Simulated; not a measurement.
# Au2Cs2I6, PBE: a self-consistent calculation at fixed positions

Program: an electronic-structure code (development build), plane waves with its own PAW datasets. The cell is a known structure type with other elements put in, at an estimated volume. It was generated, and needn't be a real material.

## Input

Lengths are in Å, energies in eV and positions fractional. Keys for the starting density, mixing and convergence are left out.

```yaml
crystal:
  lattice:
    - [3.37066, 3.9648, 5.900124]
    - [3.37066, -3.9648, 5.900124]
    - [8.72236, 0.0, 0.0]
  atoms:
    - { symbol: Au, position: [0.0, 0.0, 0.0] }
    - { symbol: Au, position: [0.5, 0.5, 0.5] }
    - { symbol: Cs, position: [0.7328, 0.7328, 0.7643] }
    - { symbol: Cs, position: [0.2672, 0.2672, 0.2357] }
    - { symbol: I, position: [0.27012, 0.80132, 0.18228] }
    - { symbol: I, position: [0.19868, 0.72988, 0.81772] }
    - { symbol: I, position: [0.72988, 0.19868, 0.81772] }
    - { symbol: I, position: [0.80132, 0.27012, 0.18228] }
    - { symbol: I, position: [0.71716, 0.71716, 0.35074] }
    - { symbol: I, position: [0.28284, 0.28284, 0.64926] }
kpoints:
  mp_grid: { grid: [3, 3, 3], shift: [0.5, 0.5, 0.5] }
magnetization:
  spin_polarized: false
scf:
  occupations: { method: fermi_dirac }
  lower_state_search: "off"
hamiltonian:
  pseudopotentials: { kind: paw }
  xc: pbe
basis:
  ecutwfc: 420
```

## Result

- Free energy: -82724.6607 eV per cell, -8272.4661 eV per atom (its zero depends on the PAW datasets)
- Energy extrapolated to zero smearing: -82724.6581 eV per cell
- Valence electrons: 158
- k-points at the start of the run: 10
- Spin: not polarised

Electrons near each atom are the smooth valence density's integral over a sphere (radii in Å: Au 1.40, Cs 1.40, I 1.40). The spheres may overlap, only waves up to 11 Å⁻¹ are summed, and the values aren't ionic charges.

| Atom | Electrons |
|---|---|
| Au 1 | 17.90 |
| Au 2 | 17.83 |
| Cs 3 | 6.69 |
| Cs 4 | 6.69 |
| I 5 | 15.10 |
| I 6 | 15.10 |
| I 7 | 15.10 |
| I 8 | 15.10 |
| I 9 | 15.14 |
| I 10 | 15.14 |

Long-wave Fourier components of the smooth valence density, as the integral over the cell of the density times exp(-iG·r), in electrons:

| h k l | d, Å | Re | Im |
|---|---|---|---|
| 0 0 1 | 7.574 | 8.50 | 0.00 |
| 0 1 0 | 6.582 | -1.99 | 0.00 |
| 1 0 0 | 6.582 | -1.99 | 0.00 |
| 1 1 1 | 6.461 | 6.82 | 0.00 |
| 1 1 0 | 5.900 | 46.2 | 0.00 |
| 1 0 1 | 5.830 | 47.7 | 0.00 |
| 0 1 1 | 5.830 | 47.7 | 0.00 |
| 0 1 -1 | 4.401 | 25.6 | 0.00 |
| 1 0 -1 | 4.401 | 25.6 | 0.00 |
| 1 1 2 | 4.301 | 9.01 | 0.00 |
| 1 -1 0 | 3.965 | 13.7 | 0.00 |
| 1 2 1 | 3.932 | 11.1 | 0.00 |
| 2 1 1 | 3.932 | 11.1 | 0.00 |
| 1 1 -1 | 3.825 | 55.2 | 0.00 |

This state isn't known to be the ground state.
